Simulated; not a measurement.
# Rh2Ge2Sm, r2SCAN +U: a self-consistent calculation at fixed positions

Program: an electronic-structure code (development build), plane waves with its own PAW datasets. The cell matches entry 1537994 of the Crystallography Open Database, at 1.007 times its volume per atom.

## Input

Lengths are in Å, energies in eV and positions fractional. Keys for the starting density, mixing and convergence are left out.

```yaml
crystal:
  lattice:
    - [-2.06801192, 2.06801192, 5.19759662]
    - [2.06801192, -2.06801192, 5.19759662]
    - [2.06801192, 2.06801192, -5.19759662]
  atoms:
    - { symbol: Rh, position: [0.75, 0.25, 0.5] }
    - { symbol: Rh, position: [0.25, 0.75, 0.5] }
    - { symbol: Ge, position: [0.375, 0.375, 0.0] }
    - { symbol: Ge, position: [0.625, 0.625, 0.0] }
    - { symbol: Sm, position: [0.0, 0.0, 0.0] }
kpoints:
  mp_grid: { grid: [5, 5, 6], shift: [0.5, 0.5, 0.5] }
magnetization:
  spin_polarized: true
scf:
  occupations: { method: methfessel_paxton, width: 0.0984 }
hamiltonian:
  pseudopotentials: { kind: paw }
  xc: r2scan
  hubbard:
    projectors: all-electron-ortho-atomic
    sites: [{ species: Sm, l: f, u_eff: 3.2 }]
basis:
  ecutwfc: 500
```

## Result

- Free energy: -29698.6657 eV per cell, -5939.7331 eV per atom (its zero depends on the PAW datasets)
- Energy extrapolated to zero smearing: -29698.6651 eV per cell
- Valence electrons: 78
- k-points at the start of the run: 75 (the crystal's symmetry wasn't imposed)
- Spin: collinear
- Total spin moment of the cell: about 5.8 μB

Electrons near each atom are the smooth valence density's integral over a sphere (radii in Å: Rh 1.40, Ge 1.40, Sm 1.40). The spheres may overlap, only waves up to 11 Å⁻¹ are summed, and the values aren't ionic charges. The spin moments are the program's own, from other spheres that don't overlap.

| Atom | Electrons | Spin moment, μB |
|---|---|---|
| Rh 1 | 16.49 | -0.01 |
| Rh 2 | 16.49 | -0.01 |
| Ge 3 | 13.41 | -0.01 |
| Ge 4 | 13.41 | -0.01 |
| Sm 5 | 13.84 | 5.64 |

Eigenvalues of the Hubbard occupation matrices (spin up; spin down):

- Sm 5 4f: 0.01 0.62 0.99 0.99 0.99 1.00 1.00; 0.00 0.00 0.00 0.00 0.00 0.00 0.00

Long-wave Fourier components of the smooth valence density, as its integral over the cell times exp(-iG·r), in electrons:

| h k l | d, Å | Re | Im |
|---|---|---|---|
| 1 1 -1 | 5.198 | -16.3 | 0.00 |
| 0 1 0 | 3.843 | -4.80 | 0.00 |
| 0 1 -1 | 3.843 | -4.80 | 0.00 |
| 1 0 0 | 3.843 | -4.80 | 0.00 |
| 1 0 -1 | 3.843 | -4.80 | 0.00 |
| 0 0 1 | 2.925 | 6.55 | 0.00 |
| 1 -1 0 | 2.925 | 6.54 | 0.00 |
| 1 2 -2 | 2.656 | 20.4 | 0.00 |
| 1 2 -1 | 2.656 | 20.4 | 0.00 |
| 2 1 -2 | 2.656 | 20.4 | 0.00 |
| 2 1 -1 | 2.656 | 20.4 | 0.00 |
| 2 2 -2 | 2.599 | 8.27 | 0.00 |
| 0 2 -1 | 2.549 | 25.7 | 0.00 |
| 1 1 0 | 2.549 | 25.7 | 0.00 |

This state isn't known to be the ground state. An open f shell has many self-consistent states, and a run often ends in a higher one.
